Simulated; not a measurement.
# Zr2Rh6, r2SCAN: a self-consistent calculation at fixed positions

Program: an electronic-structure code (development build), plane waves with its own PAW datasets. The cell is a known structure type with other elements put in, at an estimated volume. It was generated, and needn't be a real material.

## Input

Lengths are in Å, energies in eV and positions fractional. Keys for the starting density, mixing and convergence are left out.

```yaml
crystal:
  lattice:
    - [5.528061, 0.0, 0.0]
    - [-2.764031, 4.787445, 0.0]
    - [0.0, 0.0, 4.409878]
  atoms:
    - { symbol: Zr, position: [0.3333, 0.6667, 0.25] }
    - { symbol: Zr, position: [0.6666, 0.3333, 0.75] }
    - { symbol: Rh, position: [0.833, 0.666, 0.25] }
    - { symbol: Rh, position: [0.167, 0.833, 0.75] }
    - { symbol: Rh, position: [0.334, 0.167, 0.25] }
    - { symbol: Rh, position: [0.167, 0.334, 0.75] }
    - { symbol: Rh, position: [0.833, 0.167, 0.25] }
    - { symbol: Rh, position: [0.666, 0.833, 0.75] }
kpoints:
  mp_grid: { grid: [4, 4, 4], shift: [0.0, 0.0, 0.0] }
magnetization:
  spin_polarized: false
scf:
  occupations: { method: tetrahedron }
  lower_state_search: "off"
hamiltonian:
  pseudopotentials: { kind: paw }
  xc: r2scan
basis:
  ecutwfc: 500
```

## Result

- Free energy: -46887.0505 eV per cell, -5860.8813 eV per atom (its zero depends on the PAW datasets)
- Valence electrons: 126
- k-points at the start of the run: 21
- Spin: not polarised

Electrons near each atom are the smooth valence density's integral over a sphere (radii in Å: Zr 1.40, Rh 1.40). The spheres may overlap, only waves up to 11 Å⁻¹ are summed, and the values aren't ionic charges.

| Atom | Electrons |
|---|---|
| Zr 1 | 10.35 |
| Zr 2 | 10.35 |
| Rh 3 | 16.54 |
| Rh 4 | 16.54 |
| Rh 5 | 16.54 |
| Rh 6 | 16.54 |
| Rh 7 | 16.54 |
| Rh 8 | 16.54 |

Long-wave Fourier components of the smooth valence density, as the integral over the cell of the density times exp(-iG·r), in electrons:

| h k l | d, Å | Re | Im |
|---|---|---|---|
| 0 1 0 | 4.787 | 4.99 | 0.00 |
| 1 -1 0 | 4.787 | 4.99 | 0.00 |
| 1 0 0 | 4.787 | 4.99 | 0.00 |
| 0 1 1 | 3.244 | -8.72 | 0.00 |
| 0 1 -1 | 3.244 | 8.72 | 0.00 |
| 1 -1 1 | 3.244 | -8.72 | 0.00 |
| 1 -1 -1 | 3.244 | 8.72 | 0.00 |
| 1 0 1 | 3.244 | 8.72 | 0.00 |
| 1 0 -1 | 3.244 | -8.72 | 0.00 |
| 1 1 0 | 2.764 | -9.23 | 0.00 |
| 1 -2 0 | 2.764 | -9.23 | 0.00 |
| 2 -1 0 | 2.764 | -9.23 | 0.01 |
| 0 2 0 | 2.394 | -29.9 | 0.00 |
| 2 -2 0 | 2.394 | -29.9 | 0.00 |

This state isn't known to be the ground state.
